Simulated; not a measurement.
# Ge4I4, PBE: a self-consistent calculation at fixed positions

Program: an electronic-structure code (development build), plane waves with its own PAW datasets. The cell is a known structure type with other elements put in, then strained and with its atoms displaced. It was generated, and needn't be a real material.

## Input

Lengths are in Å, energies in eV and positions fractional. Keys for the starting density, mixing and convergence are left out.

```yaml
crystal:
  lattice:
    - [4.824633, -0.053194, 0.048067]
    - [2.492627, -7.28564, 0.044539]
    - [-0.071115, 0.020094, -7.066678]
  atoms:
    - { symbol: Ge, position: [0.370292, 0.194393, 0.472038] }
    - { symbol: Ge, position: [0.595536, 0.821043, 0.931893] }
    - { symbol: Ge, position: [0.547687, 0.817534, 0.53799] }
    - { symbol: Ge, position: [0.407844, 0.160904, 0.047329] }
    - { symbol: I, position: [0.023456, 0.883961, 0.247828] }
    - { symbol: I, position: [0.93845, 0.083496, 0.759181] }
    - { symbol: I, position: [0.205037, 0.581638, 0.727474] }
    - { symbol: I, position: [0.734718, 0.450536, 0.268266] }
kpoints:
  mp_grid: { grid: [4, 3, 3], shift: [0.0, 0.5, 0.0] }
magnetization:
  spin_polarized: false
scf:
  occupations: { method: fermi_dirac }
  lower_state_search: "off"
hamiltonian:
  pseudopotentials: { kind: paw }
  xc: pbe
basis:
  ecutwfc: 420
```

## Result

- Free energy: -47229.7853 eV per cell, -5903.7232 eV per atom (its zero depends on the PAW datasets)
- Energy extrapolated to zero smearing: -47229.7015 eV per cell
- Valence electrons: 124
- k-points at the start of the run: 19
- Spin: not polarised

Electrons near each atom are the smooth valence density's integral over a sphere (radii in Å: Ge 1.40, I 1.40). The spheres may overlap, only waves up to 11 Å⁻¹ are summed, and the values aren't ionic charges.

| Atom | Electrons |
|---|---|
| Ge 1 | 12.41 |
| Ge 2 | 12.58 |
| Ge 3 | 12.49 |
| Ge 4 | 12.52 |
| I 5 | 15.03 |
| I 6 | 15.03 |
| I 7 | 15.01 |
| I 8 | 14.99 |

Long-wave Fourier components of the smooth valence density, as its integral over the cell times exp(-iG·r), in electrons:

| h k l | d, Å | Re | Im |
|---|---|---|---|
| 0 1 0 | 7.258 | 18.7 | 5.72 |
| 0 0 1 | 7.066 | -3.94 | 2.24 |
| 0 1 -1 | 5.076 | 12.8 | -3.67 |
| 0 1 1 | 5.049 | -0.78 | 3.36 |
| 1 1 0 | 4.607 | -6.24 | 1.16 |
| 1 0 0 | 4.547 | -10.3 | -1.25 |
| 1 1 -1 | 3.897 | 6.89 | 3.84 |
| 1 0 -1 | 3.854 | -9.75 | 3.55 |
| 1 1 1 | 3.823 | -9.42 | 1.51 |
| 1 0 1 | 3.794 | 11.6 | 6.45 |
| 0 2 0 | 3.629 | -3.41 | -1.80 |
| 0 0 2 | 3.533 | -10.6 | 1.24 |
| 1 2 0 | 3.454 | 0.92 | 4.92 |
| 1 -1 0 | 3.379 | 8.56 | -1.95 |

This state isn't known to be the ground state.
